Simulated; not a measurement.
# Cs3S2O8H, r2SCAN: a self-consistent calculation at fixed positions

Program: an electronic-structure code (development build), plane waves with its own PAW datasets. The cell is a known structure type with other elements put in, then strained and with its atoms displaced. It was generated, and needn't be a real material.

## Input

Lengths are in Å, energies in eV and positions fractional. Keys for the starting density, mixing and convergence are left out.

```yaml
crystal:
  lattice:
    - [5.354648, 3.153811, -0.019286]
    - [5.345325, -3.137903, -0.00196]
    - [3.184825, 0.025907, -7.764508]
  atoms:
    - { symbol: Cs, position: [0.990281, 0.017088, 0.996646] }
    - { symbol: Cs, position: [0.196607, 0.193483, 0.388159] }
    - { symbol: Cs, position: [0.81951, 0.802996, 0.614605] }
    - { symbol: S, position: [0.423345, 0.430778, 0.764145] }
    - { symbol: S, position: [0.590843, 0.571849, 0.227186] }
    - { symbol: O, position: [0.683944, 0.289348, 0.308979] }
    - { symbol: O, position: [0.721289, 0.285256, 0.68638] }
    - { symbol: O, position: [0.274521, 0.725614, 0.696419] }
    - { symbol: O, position: [0.285551, 0.69479, 0.308265] }
    - { symbol: O, position: [0.381184, 0.394046, 0.979273] }
    - { symbol: O, position: [0.610094, 0.5895, 0.021848] }
    - { symbol: O, position: [0.298583, 0.29664, 0.725872] }
    - { symbol: O, position: [0.703948, 0.733714, 0.247136] }
    - { symbol: H, position: [0.504124, 0.503871, 0.003745] }
kpoints:
  mp_grid: { grid: [4, 4, 3], shift: [0.0, 0.5, 0.5] }
magnetization:
  spin_polarized: false
scf:
  occupations: { method: fermi_dirac, width: 0.1286 }
  lower_state_search: "off"
hamiltonian:
  pseudopotentials: { kind: paw }
  xc: r2scan
basis:
  ecutwfc: 500
```

## Result

- Free energy: -23436.4129 eV per cell, -1674.0295 eV per atom (its zero depends on the PAW datasets)
- Energy extrapolated to zero smearing: -23436.4129 eV per cell
- Valence electrons: 88
- k-points at the start of the run: 24
- Spin: not polarised

Electrons near each atom are the smooth valence density's integral over a sphere (radii in Å: Cs 1.40, S 1.32, O 0.95, H 0.66). The spheres may overlap, only waves up to 11 Å⁻¹ are summed, and the values aren't ionic charges.

| Atom | Electrons |
|---|---|
| Cs 1 | 6.70 |
| Cs 2 | 6.69 |
| Cs 3 | 6.70 |
| S 4 | 7.94 |
| S 5 | 8.11 |
| O 6 | 5.82 |
| O 7 | 5.73 |
| O 8 | 5.76 |
| O 9 | 5.71 |
| O 10 | 5.74 |
| O 11 | 5.87 |
| O 12 | 5.83 |
| O 13 | 5.79 |
| H 14 | 0.87 |

Long-wave Fourier components of the smooth valence density, as its integral over the cell times exp(-iG·r), in electrons:

| h k l | d, Å | Re | Im |
|---|---|---|---|
| 0 0 1 | 7.758 | 0.55 | 0.19 |
| 1 0 0 | 5.310 | -14.3 | -0.23 |
| 0 1 0 | 5.307 | -14.7 | -0.90 |
| 1 1 1 | 5.156 | -7.66 | -0.38 |
| 1 1 0 | 4.946 | 17.3 | 2.42 |
| 1 0 1 | 4.885 | 3.16 | 2.95 |
| 0 1 1 | 4.856 | 2.17 | 0.48 |
| 0 1 -1 | 4.021 | -12.9 | 0.17 |
| 1 0 -1 | 4.008 | -13.0 | -0.61 |
| 0 0 2 | 3.879 | -14.9 | -1.94 |
| 1 1 2 | 3.846 | -1.51 | -0.70 |
| 1 1 -1 | 3.595 | 18.0 | -2.04 |
| 1 0 2 | 3.501 | 16.5 | -0.09 |
| 0 1 2 | 3.481 | 13.9 | -1.33 |

This state isn't known to be the ground state.
